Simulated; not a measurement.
# CdH, r2SCANh: a self-consistent calculation at fixed positions

Program: an electronic-structure code (development build), plane waves with its own PAW datasets. The cell is a known structure type with other elements put in, at an estimated volume. It was generated, and needn't be a real material.

## Input

Lengths are in Å, energies in eV and positions fractional. Keys for the starting density, mixing and convergence are left out.

```yaml
crystal:
  lattice:
    - [0.0, 2.31799, 2.31799]
    - [2.31799, 0.0, 2.31799]
    - [2.31799, 2.31799, 0.0]
  atoms:
    - { symbol: Cd, position: [0.0, 0.0, 0.0] }
    - { symbol: H, position: [0.5, 0.5, 0.5] }
kpoints:
  mp_grid: { grid: [4, 4, 4], shift: [0, 0, 0] }
magnetization:
  spin_polarized: false
scf:
  occupations: { method: fermi_dirac }
hamiltonian:
  pseudopotentials: { kind: paw }
  xc: r2scanh
basis:
  ecutwfc: 500
```

## Result

The hybrid ran on the mesh above. Its free energy and density were then corrected to a 7×7×7 mesh, by adding the change that an r2SCAN run showed between the two meshes.

- Free energy: -8282.6800 eV per cell, -4141.3400 eV per atom (its zero depends on the PAW datasets)
- Valence electrons: 21
- k-points at the start of the run: 8
- Spin: not polarised

Electrons near each atom are the smooth valence density's integral over a sphere (radii in Å: Cd 1.40, H 0.66). The spheres may overlap, only waves up to 11 Å⁻¹ are summed, and the values aren't ionic charges.

| Atom | Electrons |
|---|---|
| Cd 1 | 18.73 |
| H 2 | 0.57 |

Long-wave Fourier components of the smooth valence density, as its integral over the cell times exp(-iG·r), in electrons:

| h k l | d, Å | Re | Im |
|---|---|---|---|
| 0 0 1 | 2.677 | 11.8 | 0.00 |
| 0 1 0 | 2.677 | 11.8 | 0.00 |
| 1 0 0 | 2.677 | 11.8 | 0.00 |
| 1 1 1 | 2.677 | 11.8 | 0.00 |
| 0 1 1 | 2.318 | 11.4 | 0.00 |
| 1 0 1 | 2.318 | 11.4 | 0.00 |
| 1 1 0 | 2.318 | 11.4 | 0.00 |
| 0 1 -1 | 1.639 | 7.19 | 0.00 |
| 1 0 -1 | 1.639 | 7.19 | 0.00 |
| 1 1 2 | 1.639 | 7.19 | 0.00 |
| 1 2 1 | 1.639 | 7.19 | 0.00 |
| 1 -1 0 | 1.639 | 7.19 | 0.00 |
| 2 1 1 | 1.639 | 7.19 | 0.00 |
| 0 1 2 | 1.398 | 4.88 | 0.00 |

This state isn't known to be the ground state.
